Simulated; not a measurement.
# N8Be4Si4, PBE: a self-consistent calculation at fixed positions

Program: an electronic-structure code (development build), plane waves with its own PAW datasets. The cell is disordered. It was generated, and needn't be a real material.

## Input

Lengths are in Å, energies in eV and positions fractional. Keys for the starting density, mixing and convergence are left out.

```yaml
crystal:
  lattice:
    - [5.368618, -0.232684, 0.362471]
    - [0.619093, 4.822124, 0.56071]
    - [-0.550596, -0.493193, 5.413694]
  atoms:
    - { symbol: "N", position: [0.153724, 0.975056, 0.211874] }
    - { symbol: "N", position: [0.853106, 0.17343, 0.111582] }
    - { symbol: "N", position: [0.082909, 0.897228, 0.885275] }
    - { symbol: "N", position: [0.396453, 0.389873, 0.396391] }
    - { symbol: Be, position: [0.142341, 0.683921, 0.513458] }
    - { symbol: Be, position: [0.016762, 0.279678, 0.429971] }
    - { symbol: Be, position: [0.680564, 0.336789, 0.650217] }
    - { symbol: Be, position: [0.97372, 0.638652, 0.146129] }
    - { symbol: "N", position: [0.631515, 0.51638, 0.197135] }
    - { symbol: "N", position: [0.869443, 0.965569, 0.614199] }
    - { symbol: "N", position: [0.803049, 0.672112, 0.81018] }
    - { symbol: "N", position: [0.623864, 0.711257, 0.486071] }
    - { symbol: Si, position: [0.376452, 0.036339, 0.620549] }
    - { symbol: Si, position: [0.416452, 0.627699, 0.872836] }
    - { symbol: Si, position: [0.083341, 0.331294, 0.844039] }
    - { symbol: Si, position: [0.460298, 0.163461, 0.069201] }
kpoints:
  mp_grid: { grid: [4, 4, 4], shift: [0.0, 0.5, 0.0] }
magnetization:
  spin_polarized: false
scf:
  occupations: { method: fermi_dirac }
  lower_state_search: "off"
hamiltonian:
  pseudopotentials: { kind: paw }
  xc: pbe
basis:
  ecutwfc: 420
```

## Result

- Free energy: -5961.9802 eV per cell, -372.6238 eV per atom (its zero depends on the PAW datasets)
- Energy extrapolated to zero smearing: -5961.8778 eV per cell
- Valence electrons: 64
- k-points at the start of the run: 32
- Spin: not polarised

Electrons near each atom are the smooth valence density's integral over a sphere (radii in Å: N 1.02, Be 1.31, Si 1.40). The spheres may overlap, only waves up to 11 Å⁻¹ are summed, and the values aren't ionic charges.

| Atom | Electrons |
|---|---|
| N 1 | 4.70 |
| N 2 | 4.63 |
| N 3 | 4.74 |
| N 4 | 4.72 |
| Be 5 | 2.22 |
| Be 6 | 2.34 |
| Be 7 | 2.41 |
| Be 8 | 2.16 |
| N 9 | 4.67 |
| N 10 | 4.63 |
| N 11 | 4.70 |
| N 12 | 4.56 |
| Si 13 | 3.79 |
| Si 14 | 3.83 |
| Si 15 | 4.00 |
| Si 16 | 3.65 |

Long-wave Fourier components of the smooth valence density, as the integral over the cell of the density times exp(-iG·r), in electrons:

| h k l | d, Å | Re | Im |
|---|---|---|---|
| 0 0 1 | 5.461 | 0.85 | 0.06 |
| 1 0 0 | 5.361 | 2.24 | 3.70 |
| 0 1 0 | 4.873 | 1.72 | 2.70 |
| 1 0 -1 | 3.886 | 8.03 | -5.29 |
| 1 1 0 | 3.783 | 7.31 | -3.49 |
| 1 0 1 | 3.768 | 3.99 | 3.91 |
| 0 1 1 | 3.663 | -4.88 | 0.81 |
| 0 1 -1 | 3.610 | 8.44 | -4.54 |
| 1 -1 0 | 3.452 | 14.0 | -4.90 |
| 1 1 -1 | 3.125 | 8.02 | 3.07 |
| 1 1 1 | 3.094 | 0.45 | -8.67 |
| 1 -1 -1 | 2.959 | -3.66 | -4.21 |
| 1 -1 1 | 2.879 | -5.49 | -4.96 |
| 0 0 2 | 2.731 | -1.60 | -0.96 |

This state isn't known to be the ground state.
